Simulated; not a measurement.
# Se2K3NaO8, PBE: a self-consistent calculation at fixed positions

Program: an electronic-structure code (development build), plane waves with its own PAW datasets. The cell is strained, with displaced atoms. It was generated, and needn't be a real material.

## Input

Lengths are in Å, energies in eV and positions fractional. Keys for the starting density, mixing and convergence are left out.

```yaml
crystal:
  lattice:
    - [5.800358, -0.107967, 0.181813]
    - [-2.993681, 5.184998, -0.048407]
    - [0.232484, 0.062751, 7.736999]
  atoms:
    - { symbol: Se, position: [0.347044, 0.682819, 0.273158] }
    - { symbol: Se, position: [0.679049, 0.346345, 0.735014] }
    - { symbol: K, position: [0.359004, 0.699242, 0.823621] }
    - { symbol: K, position: [0.685, 0.34386, 0.192065] }
    - { symbol: K, position: [0.002695, 0.998093, 0.478765] }
    - { symbol: Na, position: [0.990919, 0.013578, 0.987814] }
    - { symbol: O, position: [0.345443, 0.64786, 0.470671] }
    - { symbol: O, position: [0.641553, 0.336476, 0.545973] }
    - { symbol: O, position: [0.184341, 0.363694, 0.204253] }
    - { symbol: O, position: [0.611033, 0.808749, 0.195722] }
    - { symbol: O, position: [0.181511, 0.829088, 0.188551] }
    - { symbol: O, position: [0.361321, 0.191805, 0.812725] }
    - { symbol: O, position: [0.791011, 0.636933, 0.811451] }
    - { symbol: O, position: [0.819487, 0.186846, 0.802734] }
kpoints:
  mp_grid: { grid: [4, 4, 3], shift: [0.0, 0.0, 0.0] }
magnetization:
  spin_polarized: false
scf:
  occupations: { method: fermi_dirac }
  lower_state_search: "off"
hamiltonian:
  pseudopotentials: { kind: paw }
  xc: pbe
basis:
  ecutwfc: 420
```

## Result

- Free energy: -21573.3814 eV per cell, -1540.9558 eV per atom (its zero depends on the PAW datasets)
- Energy extrapolated to zero smearing: -21573.3814 eV per cell
- Valence electrons: 116
- k-points at the start of the run: 26
- Spin: not polarised

Electrons near each atom are the smooth valence density's integral over a sphere (radii in Å: Se 1.40, K 1.40, Na 1.40, O 0.95). The spheres may overlap, only waves up to 11 Å⁻¹ are summed, and the values aren't ionic charges.

| Atom | Electrons |
|---|---|
| Se 1 | 19.40 |
| Se 2 | 19.15 |
| K 3 | 7.83 |
| K 4 | 7.83 |
| K 5 | 7.81 |
| Na 6 | 8.37 |
| O 7 | 5.92 |
| O 8 | 6.04 |
| O 9 | 5.72 |
| O 10 | 6.27 |
| O 11 | 5.67 |
| O 12 | 5.81 |
| O 13 | 5.82 |
| O 14 | 5.79 |

Long-wave Fourier components of the smooth valence density, as its integral over the cell times exp(-iG·r), in electrons:

| h k l | d, Å | Re | Im |
|---|---|---|---|
| 0 0 1 | 7.725 | 4.21 | -0.21 |
| 0 1 0 | 5.128 | -9.04 | 0.79 |
| 1 -1 0 | 5.125 | -6.94 | 1.28 |
| 1 0 0 | 4.962 | -11.8 | 1.53 |
| 1 -1 1 | 4.363 | 28.0 | 1.13 |
| 0 1 1 | 4.308 | 30.5 | -1.35 |
| 1 0 1 | 4.298 | -18.9 | 0.64 |
| 0 1 -1 | 4.237 | -17.0 | 1.08 |
| 1 -1 -1 | 4.183 | -19.5 | -0.52 |
| 1 0 -1 | 4.063 | 30.5 | 1.34 |
| 0 0 2 | 3.862 | -32.7 | 4.56 |
| 1 -1 2 | 3.155 | 12.5 | 4.05 |
| 1 0 2 | 3.143 | 28.0 | -1.49 |
| 0 1 2 | 3.112 | 11.8 | 2.16 |

This state isn't known to be the ground state.
